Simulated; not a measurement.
# Te2OsSc6, r2SCAN: a self-consistent calculation at fixed positions

Program: an electronic-structure code (development build), plane waves with its own PAW datasets. The cell is strained, with displaced atoms. It was generated, and needn't be a real material.

## Input

Lengths are in Å, energies in eV and positions fractional. Keys for the starting density, mixing and convergence are left out.

```yaml
crystal:
  lattice:
    - [7.56355, -0.084386, 0.006746]
    - [-3.854856, 6.712909, 0.103277]
    - [0.003418, 0.06239, 3.972601]
  atoms:
    - { symbol: Te, position: [0.329778, 0.654354, 0.98908] }
    - { symbol: Te, position: [0.669732, 0.343841, 0.999895] }
    - { symbol: Os, position: [0.998021, 0.000472, 0.505697] }
    - { symbol: Sc, position: [0.608391, 0.00282, 0.493065] }
    - { symbol: Sc, position: [0.386304, 0.381541, 0.521967] }
    - { symbol: Sc, position: [0.006812, 0.610425, 0.482406] }
    - { symbol: Sc, position: [0.229649, 0.001714, 0.993126] }
    - { symbol: Sc, position: [0.751547, 0.746773, 0.005063] }
    - { symbol: Sc, position: [0.998498, 0.241031, 0.983117] }
kpoints:
  mp_grid: { grid: [3, 3, 5], shift: [0.5, 0.5, 0.5] }
magnetization:
  spin_polarized: false
scf:
  occupations: { method: fermi_dirac }
  lower_state_search: "off"
hamiltonian:
  pseudopotentials: { kind: paw }
  xc: r2scan
basis:
  ecutwfc: 500
```

## Result

- Free energy: -38237.8309 eV per cell, -4248.6479 eV per atom (its zero depends on the PAW datasets)
- Energy extrapolated to zero smearing: -38237.7024 eV per cell
- Valence electrons: 114
- k-points at the start of the run: 23
- Spin: not polarised

Electrons near each atom are the smooth valence density's integral over a sphere (radii in Å: Te 1.40, Os 1.40, Sc 1.40). The spheres may overlap, only waves up to 11 Å⁻¹ are summed, and the values aren't ionic charges.

| Atom | Electrons |
|---|---|
| Te 1 | 14.31 |
| Te 2 | 14.32 |
| Os 3 | 14.95 |
| Sc 4 | 9.42 |
| Sc 5 | 9.49 |
| Sc 6 | 9.46 |
| Sc 7 | 9.68 |
| Sc 8 | 9.63 |
| Sc 9 | 9.65 |

Long-wave Fourier components of the smooth valence density, as the integral over the cell of the density times exp(-iG·r), in electrons:

| h k l | d, Å | Re | Im |
|---|---|---|---|
| 0 1 0 | 6.667 | 3.64 | -0.75 |
| 1 -1 0 | 6.641 | 7.31 | -0.14 |
| 1 0 0 | 6.516 | 6.57 | -0.33 |
| 0 0 1 | 3.971 | 11.4 | 2.02 |
| 1 -2 0 | 3.869 | 17.2 | 2.93 |
| 1 1 0 | 3.795 | 16.9 | 2.51 |
| 2 -1 0 | 3.781 | 16.5 | -3.03 |
| 0 1 1 | 3.460 | -9.92 | 0.20 |
| 1 -1 -1 | 3.429 | -6.11 | -1.95 |
| 1 0 1 | 3.418 | -6.82 | -0.01 |
| 1 -1 1 | 3.388 | -8.70 | 1.54 |
| 0 1 -1 | 3.365 | -12.7 | 0.39 |
| 1 0 -1 | 3.365 | -10.5 | 0.90 |
| 0 2 0 | 3.333 | 4.17 | -1.52 |

This state isn't known to be the ground state.
